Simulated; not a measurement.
# Se4Cu2Al2, r2SCAN: a self-consistent calculation at fixed positions

Program: an electronic-structure code (development build), plane waves with its own PAW datasets. The cell is a known structure type with other elements put in, then strained and with its atoms displaced. It was generated, and needn't be a real material.

## Input

Lengths are in Å, energies in eV and positions fractional. Keys for the starting density, mixing and convergence are left out.

```yaml
crystal:
  lattice:
    - [-0.078126, 5.603173, 0.044992]
    - [5.687414, -0.078126, -0.021649]
    - [2.826026, 2.718089, -5.572306]
  atoms:
    - { symbol: Se, position: [0.357414, 0.368895, 0.760757] }
    - { symbol: Se, position: [0.610277, 0.120599, 0.26318] }
    - { symbol: Se, position: [0.864657, 0.872701, 0.751019] }
    - { symbol: Se, position: [0.119142, 0.63158, 0.236253] }
    - { symbol: Cu, position: [0.993607, 0.00055, 0.998973] }
    - { symbol: Cu, position: [0.75069, 0.258344, 0.501903] }
    - { symbol: Al, position: [0.500542, 0.483804, 0.003432] }
    - { symbol: Al, position: [0.251894, 0.761472, 0.494744] }
kpoints:
  mp_grid: { grid: [4, 4, 3], shift: [0.0, 0.0, 0.5] }
magnetization:
  spin_polarized: false
scf:
  occupations: { method: fermi_dirac }
  lower_state_search: "off"
hamiltonian:
  pseudopotentials: { kind: paw }
  xc: r2scan
basis:
  ecutwfc: 500
```

## Result

- Free energy: -36261.5953 eV per cell, -4532.6994 eV per atom (its zero depends on the PAW datasets)
- Energy extrapolated to zero smearing: -36261.5953 eV per cell
- Valence electrons: 108
- k-points at the start of the run: 26
- Spin: not polarised

Electrons near each atom are the smooth valence density's integral over a sphere (radii in Å: Se 1.40, Cu 1.40, Al 1.40). The spheres may overlap, only waves up to 11 Å⁻¹ are summed, and the values aren't ionic charges.

| Atom | Electrons |
|---|---|
| Se 1 | 15.21 |
| Se 2 | 15.26 |
| Se 3 | 15.19 |
| Se 4 | 15.18 |
| Cu 5 | 18.59 |
| Cu 6 | 18.54 |
| Al 7 | 2.13 |
| Al 8 | 2.10 |

Long-wave Fourier components of the smooth valence density, as the integral over the cell of the density times exp(-iG·r), in electrons:

| h k l | d, Å | Re | Im |
|---|---|---|---|
| 0 0 1 | 5.583 | 1.10 | 0.31 |
| 0 1 1 | 5.082 | 15.3 | 16.1 |
| 0 1 0 | 5.052 | 15.7 | -15.3 |
| 1 0 0 | 5.039 | 15.6 | 15.3 |
| 1 0 1 | 4.975 | 16.2 | -15.9 |
| 1 -1 0 | 4.046 | 0.01 | -0.51 |
| 1 1 1 | 3.936 | 0.05 | 1.50 |
| 1 -1 -1 | 3.303 | 35.5 | -44.6 |
| 1 -1 1 | 3.251 | 29.1 | 47.1 |
| 1 1 0 | 3.226 | 27.3 | 45.1 |
| 1 1 2 | 3.208 | 33.4 | -45.8 |
| 0 1 2 | 3.125 | 16.1 | -13.0 |
| 1 0 -1 | 3.123 | 15.7 | -16.5 |
| 0 1 -1 | 3.104 | 12.5 | 15.4 |

This state isn't known to be the ground state.
